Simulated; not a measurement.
# Te6Cr2Ge2, r2SCAN: a self-consistent calculation at fixed positions

Program: an electronic-structure code (development build), plane waves with its own PAW datasets. The cell is strained, with displaced atoms. It was generated, and needn't be a real material.

## Input

Lengths are in Å, energies in eV and positions fractional. Keys for the starting density, mixing and convergence are left out.

```yaml
crystal:
  lattice:
    - [6.867299, -0.056601, 0.137935]
    - [-3.482667, 5.917192, -0.087545]
    - [-3.311939, 1.969795, 6.856712]
  atoms:
    - { symbol: Te, position: [0.885041, 0.665836, 0.776957] }
    - { symbol: Te, position: [0.30504, 0.459571, 0.725712] }
    - { symbol: Te, position: [0.554497, 0.10511, 0.744432] }
    - { symbol: Te, position: [0.131345, 0.298005, 0.285778] }
    - { symbol: Te, position: [0.738558, 0.542813, 0.27245] }
    - { symbol: Te, position: [0.515598, 0.964521, 0.251296] }
    - { symbol: Cr, position: [0.380093, 0.670255, 0.996079], spin: -3.0 }
    - { symbol: Cr, position: [0.659189, 0.301514, 0.016799], spin: -3.0 }
    - { symbol: Ge, position: [0.971968, 0.892171, 0.155914] }
    - { symbol: Ge, position: [0.960658, 0.056185, 0.851138] }
kpoints:
  mp_grid: { grid: [3, 3, 3], shift: [0.5, 0.0, 0.5] }
magnetization:
  spin_polarized: true
scf:
  occupations: { method: fermi_dirac }
  lower_state_search: "off"
hamiltonian:
  pseudopotentials: { kind: paw }
  xc: r2scan
basis:
  ecutwfc: 500
```

## Result

- Free energy: -57338.6618 eV per cell, -5733.8662 eV per atom (its zero depends on the PAW datasets)
- Valence electrons: 152
- Spin: collinear
- Total spin moment of the cell: about -6.0 μB

Electrons near each atom are the smooth valence density's integral over a sphere (radii in Å: Te 1.40, Cr 1.40, Ge 1.40). The spheres may overlap, only waves up to 11 Å⁻¹ are summed, and the values aren't ionic charges. The spin moments are the program's own, from other spheres that don't overlap.

| Atom | Electrons | Spin moment, μB |
|---|---|---|
| Te 1 | 14.13 | 0.10 |
| Te 2 | 14.09 | 0.10 |
| Te 3 | 14.15 | 0.11 |
| Te 4 | 14.01 | 0.20 |
| Te 5 | 14.42 | 0.03 |
| Te 6 | 14.23 | 0.11 |
| Cr 7 | 12.93 | -3.46 |
| Cr 8 | 13.42 | -2.74 |
| Ge 9 | 13.43 | -0.04 |
| Ge 10 | 13.08 | -0.02 |

Long-wave Fourier components of the smooth valence density, as the integral over the cell of the density times exp(-iG·r), in electrons:

| h k l | d, Å | Re | Im |
|---|---|---|---|
| 0 0 1 | 6.928 | 34.6 | -1.27 |
| 1 0 0 | 5.712 | -3.91 | 12.7 |
| 1 -1 -1 | 5.683 | 1.45 | -0.48 |
| 0 1 0 | 5.674 | -1.59 | -3.71 |
| 1 -1 0 | 5.264 | 5.95 | 0.22 |
| 0 1 1 | 5.110 | 7.75 | 2.14 |
| 1 0 -1 | 5.055 | -5.21 | 9.79 |
| 1 0 1 | 3.958 | 3.61 | 5.94 |
| 0 1 -1 | 3.907 | 2.40 | 8.24 |
| 1 -1 -2 | 3.849 | -2.72 | 1.31 |
| 1 -1 1 | 3.473 | -3.20 | -1.80 |
| 0 0 2 | 3.464 | -47.2 | 5.88 |
| 1 -2 -1 | 3.432 | 14.8 | -8.40 |
| 2 -1 -1 | 3.431 | 16.5 | 3.15 |

This state isn't known to be the ground state.
